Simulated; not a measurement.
# Re2O4, r2SCAN +U with spin-orbit coupling: a self-consistent calculation at fixed positions

Program: an electronic-structure code (development build), plane waves with its own PAW datasets. The cell is a known structure type with other elements put in, at an estimated volume. It was generated, and needn't be a real material.

## Input

Lengths are in Å, energies in eV and positions fractional. Keys for the starting density, mixing and convergence are left out.

```yaml
crystal:
  lattice:
    - [4.67449388, 0.0, 0.0]
    - [0.0, 4.67449388, 0.0]
    - [0.0, 0.0, 3.07278639]
  atoms:
    - { symbol: Re, position: [0.0, 0.0, 0.0] }
    - { symbol: Re, position: [0.5, 0.5, 0.5] }
    - { symbol: O, position: [0.304, 0.304, 0.0] }
    - { symbol: O, position: [0.696, 0.696, 0.0] }
    - { symbol: O, position: [0.804, 0.196, 0.5] }
    - { symbol: O, position: [0.196, 0.804, 0.5] }
kpoints:
  mp_grid: { grid: [4, 4, 6], shift: [0.0, 0.0, 0.5] }
magnetization:
  noncollinear: true
  spin_orbit: true
scf:
  occupations: { method: fermi_dirac }
hamiltonian:
  pseudopotentials: { kind: paw_fr }
  xc: r2scan
  hubbard:
    projectors: all-electron-ortho-atomic
    sites: [{ species: Re, l: d, u_eff: 2.41 }]
basis:
  ecutwfc: 500
```

## Result

- Free energy: -23979.5348 eV per cell, -3996.5891 eV per atom (its zero depends on the PAW datasets)
- Energy extrapolated to zero smearing: -23979.4684 eV per cell
- Valence electrons: 54
- k-points at the start of the run: 18
- Spin: spinor wavefunctions, with every site's spin moment under 0.01 μB

Electrons near each atom are the smooth valence density's integral over a sphere (radii in Å: Re 1.40, O 0.95). The spheres may overlap, only waves up to 11 Å⁻¹ are summed, and the values aren't ionic charges.

| Atom | Electrons |
|---|---|
| Re 1 | 14.09 |
| Re 2 | 14.09 |
| O 3 | 5.83 |
| O 4 | 5.83 |
| O 5 | 5.83 |
| O 6 | 5.83 |

Eigenvalues of the Hubbard occupation matrices (spin and orbital together):

- Re 1 5d: 0.28 0.28 0.33 0.33 0.35 0.35 0.68 0.68 0.90 0.90
- Re 2 5d: 0.28 0.28 0.33 0.33 0.35 0.35 0.68 0.68 0.90 0.90

Long-wave Fourier components of the smooth valence density, as its integral over the cell times exp(-iG·r), in electrons:

| h k l | d, Å | Re | Im |
|---|---|---|---|
| 1 1 0 | 3.305 | 19.8 | 0.00 |
| 1 -1 0 | 3.305 | 19.8 | 0.00 |
| 0 1 1 | 2.568 | 8.32 | 0.00 |
| 0 1 -1 | 2.568 | 8.32 | 0.00 |
| 1 0 1 | 2.568 | 8.32 | 0.00 |
| 1 0 -1 | 2.568 | 8.32 | 0.00 |
| 0 2 0 | 2.337 | 0.68 | 0.00 |
| 2 0 0 | 2.337 | 0.68 | 0.00 |
| 1 1 1 | 2.251 | -12.4 | 0.00 |
| 1 1 -1 | 2.251 | -12.4 | 0.00 |
| 1 -1 1 | 2.251 | 12.4 | 0.00 |
| 1 -1 -1 | 2.251 | 12.4 | 0.00 |
| 1 2 0 | 2.091 | 7.74 | 0.00 |
| 1 -2 0 | 2.091 | -7.74 | 0.00 |

A later search on this cell and these settings reached a state 338 meV per atom lower, so the state above isn't the ground state.
